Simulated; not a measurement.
# LaS2Rb, r2SCAN: a self-consistent calculation at fixed positions

Program: an electronic-structure code (development build), plane waves with its own PAW datasets. The cell matches entry 4030785 of the Crystallography Open Database, at 0.971 times its volume per atom.

## Input

Lengths are in Å, energies in eV and positions fractional. Keys for the starting density, mixing and convergence are left out.

```yaml
crystal:
  lattice:
    - [4.254403, 0.0, 0.0]
    - [-2.127202, 3.684426, 0.0]
    - [-2.127202, 1.228142, 7.569322]
  atoms:
    - { symbol: La, position: [0.5, 0.5, 0.5] }
    - { symbol: S, position: [0.2337, 0.7663, 0.7011] }
    - { symbol: S, position: [0.7663, 0.2337, 0.2989] }
    - { symbol: Rb, position: [0.0, 0.0, 0.0] }
kpoints:
  mp_grid: { grid: [5, 5, 3], shift: [0.5, 0.5, 0.0] }
magnetization:
  spin_polarized: false
scf:
  occupations: { method: gaussian, width: 0.2689 }
  lower_state_search: "off"
hamiltonian:
  pseudopotentials: { kind: paw }
  xc: r2scan
basis:
  ecutwfc: 500
```

## Result

- Free energy: -11363.0110 eV per cell, -2840.7528 eV per atom (its zero depends on the PAW datasets)
- Energy extrapolated to zero smearing: -11363.0110 eV per cell
- Valence electrons: 32
- k-points at the start of the run: 24
- Spin: not polarised

Electrons near each atom are the smooth valence density's integral over a sphere (radii in Å: La 1.40, S 1.32, Rb 1.40). The spheres may overlap, only waves up to 11 Å⁻¹ are summed, and the values aren't ionic charges.

| Atom | Electrons |
|---|---|
| La 1 | 8.15 |
| S 2 | 5.40 |
| S 3 | 5.40 |
| Rb 4 | 7.48 |

Long-wave Fourier components of the smooth valence density, as its integral over the cell times exp(-iG·r), in electrons:

| h k l | d, Å | Re | Im |
|---|---|---|---|
| 0 0 1 | 7.569 | -4.63 | 0.00 |
| 0 0 2 | 3.785 | 4.73 | 0.00 |
| 1 0 0 | 3.637 | 0.69 | 0.00 |
| 0 1 0 | 3.637 | 0.69 | 0.00 |
| 1 -1 -1 | 3.637 | 0.69 | 0.00 |
| 0 1 1 | 3.505 | 3.29 | 0.00 |
| 1 0 -1 | 3.505 | 3.29 | 0.00 |
| 1 -1 0 | 3.505 | 3.29 | 0.00 |
| 1 0 1 | 3.091 | 13.8 | 0.00 |
| 0 1 -1 | 3.091 | 13.8 | 0.00 |
| 1 -1 -2 | 3.091 | 13.8 | 0.00 |
| 0 1 2 | 2.861 | 2.67 | 0.00 |
| 1 0 -2 | 2.861 | 2.67 | 0.00 |
| 1 -1 1 | 2.861 | 2.66 | 0.00 |

This state isn't known to be the ground state.
